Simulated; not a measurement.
# B2Os3Lu, HSE06: a self-consistent calculation at fixed positions

Program: an electronic-structure code (development build), plane waves with its own PAW datasets. The cell is strained, with displaced atoms. It was generated, and needn't be a real material.

## Input

Lengths are in Å, energies in eV and positions fractional. Keys for the starting density, mixing and convergence are left out.

```yaml
crystal:
  lattice:
    - [5.513715, -0.014107, 0.002147]
    - [-2.769074, 4.843222, -0.038062]
    - [0.001206, -0.02399, 3.096773]
  atoms:
    - { symbol: B, position: [0.33063, 0.671954, 0.056323] }
    - { symbol: B, position: [0.679771, 0.356576, 0.011791] }
    - { symbol: Os, position: [0.514145, 0.999773, 0.520018] }
    - { symbol: Os, position: [0.529494, 0.52268, 0.463222] }
    - { symbol: Os, position: [0.975384, 0.464686, 0.53007] }
    - { symbol: Lu, position: [0.013807, 0.040474, 0.988538] }
kpoints:
  mp_grid: { grid: [2, 2, 4], shift: [0, 0, 0] }
magnetization:
  spin_polarized: false
scf:
  occupations: { method: fermi_dirac }
hamiltonian:
  pseudopotentials: { kind: paw }
  xc: hse06
basis:
  ecutwfc: 420
```

## Result

The hybrid ran on the mesh above. Its free energy and density were then corrected to a 4×4×6 mesh, by adding the change that a PBE run showed between the two meshes.

- Free energy: -49203.2747 eV per cell, -8200.5458 eV per atom (its zero depends on the PAW datasets)
- Valence electrons: 79
- k-points at the start of the run: 12
- Spin: not polarised

Electrons near each atom are the smooth valence density's integral over a sphere (radii in Å: B 1.15, Os 1.40, Lu 1.40). The spheres may overlap, only waves up to 11 Å⁻¹ are summed, and the values aren't ionic charges.

| Atom | Electrons |
|---|---|
| B 1 | 3.13 |
| B 2 | 3.40 |
| Os 3 | 15.12 |
| Os 4 | 15.22 |
| Os 5 | 15.28 |
| Lu 6 | 22.90 |

Long-wave Fourier components of the smooth valence density, as its integral over the cell times exp(-iG·r), in electrons:

| h k l | d, Å | Re | Im |
|---|---|---|---|
| 0 1 0 | 4.836 | 5.76 | -6.10 |
| 1 -1 0 | 4.800 | 6.02 | 4.86 |
| 1 0 0 | 4.779 | 6.43 | 3.66 |
| 0 0 1 | 3.096 | -7.37 | 1.39 |
| 1 -2 0 | 2.789 | 8.48 | 4.70 |
| 1 1 0 | 2.777 | 9.46 | -10.9 |
| 2 -1 0 | 2.757 | 10.2 | 1.05 |
| 0 1 -1 | 2.626 | 20.1 | -6.01 |
| 1 -1 1 | 2.612 | 21.9 | -1.29 |
| 1 0 -1 | 2.607 | 22.3 | -8.13 |
| 1 -1 -1 | 2.592 | 22.2 | 4.41 |
| 1 0 1 | 2.591 | 21.8 | -0.87 |
| 0 1 1 | 2.590 | 22.2 | -0.62 |
| 0 2 0 | 2.418 | 32.1 | -5.96 |

This state isn't known to be the ground state.
